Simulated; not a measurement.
# SnMg2, PBEsol: a self-consistent calculation at fixed positions

Program: an electronic-structure code (development build), plane waves with its own PAW datasets. The cell is a slab in vacuum. It was generated, and needn't be a real material.

## Input

Lengths are in Å, energies in eV and positions fractional. Keys for the starting density, mixing and convergence are left out.

```yaml
crystal:
  lattice:
    - [4.693918, 0.0, 0.0]
    - [0.020135, -6.662804, 0.0]
    - [0.0, 0.0, 17.22648855]
  atoms:
    - { symbol: Sn, position: [0.229267, 0.282882, 0.49342616] }
    - { symbol: Mg, position: [0.733591, 0.530726, 0.50657385] }
    - { symbol: Mg, position: [0.733578, 0.03036, 0.50047469] }
kpoints:
  mp_grid: { grid: [4, 3, 1], shift: [0.5, 0.0, 0.0] }
magnetization:
  spin_polarized: false
scf:
  occupations: { method: fermi_dirac, width: 0.0429 }
hamiltonian:
  pseudopotentials: { kind: paw }
  xc: pbesol
efield:
  axis: 3
  dipole_correction: true
  amplitude: 0.074
basis:
  ecutwfc: 420
```

## Result

- Free energy: -9771.5049 eV per cell, -3257.1683 eV per atom (its zero depends on the PAW datasets)
- Energy extrapolated to zero smearing: -9771.4952 eV per cell
- Valence electrons: 34
- k-points at the start of the run: 6
- Spin: not polarised

Electrons near each atom are the smooth valence density's integral over a sphere (radii in Å: Sn 1.40, Mg 1.40). The spheres may overlap, only waves up to 11 Å⁻¹ are summed, and the values aren't ionic charges.

| Atom | Electrons |
|---|---|
| Sn 1 | 12.23 |
| Mg 2 | 8.76 |
| Mg 3 | 8.76 |

Long-wave Fourier components of the smooth valence density, as its integral over the cell times exp(-iG·r), in electrons:

| h k l | d, Å | Re | Im |
|---|---|---|---|
| 0 0 1 | 17.227 | -33.4 | -0.15 |
| 0 0 2 | 8.613 | 31.7 | 0.27 |
| 0 1 0 | 6.663 | -2.53 | -12.1 |
| 0 1 1 | 6.214 | 1.92 | 11.6 |
| 0 1 -1 | 6.214 | 3.03 | 12.1 |
| 0 0 3 | 5.742 | -29.3 | -0.32 |
| 0 1 2 | 5.270 | -1.27 | -10.8 |
| 0 1 -2 | 5.270 | -3.37 | -11.6 |
| 1 0 0 | 4.694 | -0.27 | 5.52 |
| 1 0 1 | 4.529 | -0.50 | -5.65 |
| 1 0 -1 | 4.529 | 1.07 | -5.47 |
| 0 1 3 | 4.350 | 0.64 | 9.61 |
| 0 1 -3 | 4.350 | 3.54 | 10.9 |
| 0 0 4 | 4.307 | 26.6 | 0.30 |

This state isn't known to be the ground state.
